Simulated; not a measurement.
# La3Br3GaBi, a composed functional: a self-consistent calculation at fixed positions

Program: an electronic-structure code (development build), plane waves with its own PAW datasets. The cell is a crystal's, with a point defect. It was generated, and needn't be a real material.

## Input

Lengths are in Å, energies in eV and positions fractional. Keys for the starting density, mixing and convergence are left out.

```yaml
crystal:
  lattice:
    - [6.358156, 0.041759, -0.00946]
    - [0.041759, 6.417231, -0.057832]
    - [-0.00946, -0.057832, 6.350836]
  atoms:
    - { symbol: La, position: [0.483149, 0.479057, 0.991638] }
    - { symbol: La, position: [0.97355, 0.496316, 0.543138] }
    - { symbol: La, position: [0.480682, 0.996627, 0.45505] }
    - { symbol: Br, position: [0.485612, 0.011725, 0.022889] }
    - { symbol: Br, position: [0.978155, 0.549644, 0.984169] }
    - { symbol: Br, position: [0.002697, 0.010098, 0.44341] }
    - { symbol: Ga, position: [0.482534, 0.509037, 0.516865] }
    - { symbol: Bi, position: [0.923198, 0.053171, 0.991825] }
kpoints:
  mp_grid: { grid: [3, 3, 3], shift: [0.5, 0.0, 0.5] }
magnetization:
  spin_polarized: false
scf:
  occupations: { method: fermi_dirac }
  lower_state_search: "off"
hamiltonian:
  pseudopotentials: { kind: paw }
  xc: { exchange: r2scan, correlation: pbe }
total_charge: 2
basis:
  ecutwfc: 500
```

## Result

- Free energy: -43393.2453 eV per cell, -5424.1557 eV per atom (its zero depends on the PAW datasets)
- Energy extrapolated to zero smearing: -43393.1482 eV per cell
- Valence electrons: 80
- k-points at the start of the run: 14
- Spin: not polarised

Electrons near each atom are the smooth valence density's integral over a sphere (radii in Å: La 1.40, Br 1.40, Ga 1.40, Bi 1.40). The spheres may overlap, only waves up to 11 Å⁻¹ are summed, and the values aren't ionic charges.

| Atom | Electrons |
|---|---|
| La 1 | 8.01 |
| La 2 | 8.02 |
| La 3 | 8.04 |
| Br 4 | 6.17 |
| Br 5 | 6.13 |
| Br 6 | 6.09 |
| Ga 7 | 11.94 |
| Bi 8 | 12.63 |

Long-wave Fourier components of the smooth valence density, as its integral over the cell times exp(-iG·r), in electrons:

| h k l | d, Å | Re | Im |
|---|---|---|---|
| 0 1 0 | 6.416 | -2.34 | -3.66 |
| 1 0 0 | 6.358 | -3.30 | 4.26 |
| 0 0 1 | 6.350 | -0.99 | 0.08 |
| 0 1 -1 | 4.555 | 10.6 | 3.76 |
| 1 1 0 | 4.546 | 10.8 | 1.92 |
| 1 0 -1 | 4.499 | 10.6 | 3.49 |
| 1 -1 0 | 4.487 | 7.72 | 5.29 |
| 1 0 1 | 4.487 | 9.02 | 7.70 |
| 0 1 1 | 4.473 | 10.5 | -11.0 |
| 1 1 -1 | 3.723 | 3.62 | 4.02 |
| 1 -1 1 | 3.683 | 0.57 | 4.40 |
| 1 1 1 | 3.671 | 2.86 | 5.49 |
| 1 -1 -1 | 3.646 | 1.21 | 3.16 |
| 0 2 0 | 3.208 | 37.8 | -7.46 |

This state isn't known to be the ground state.
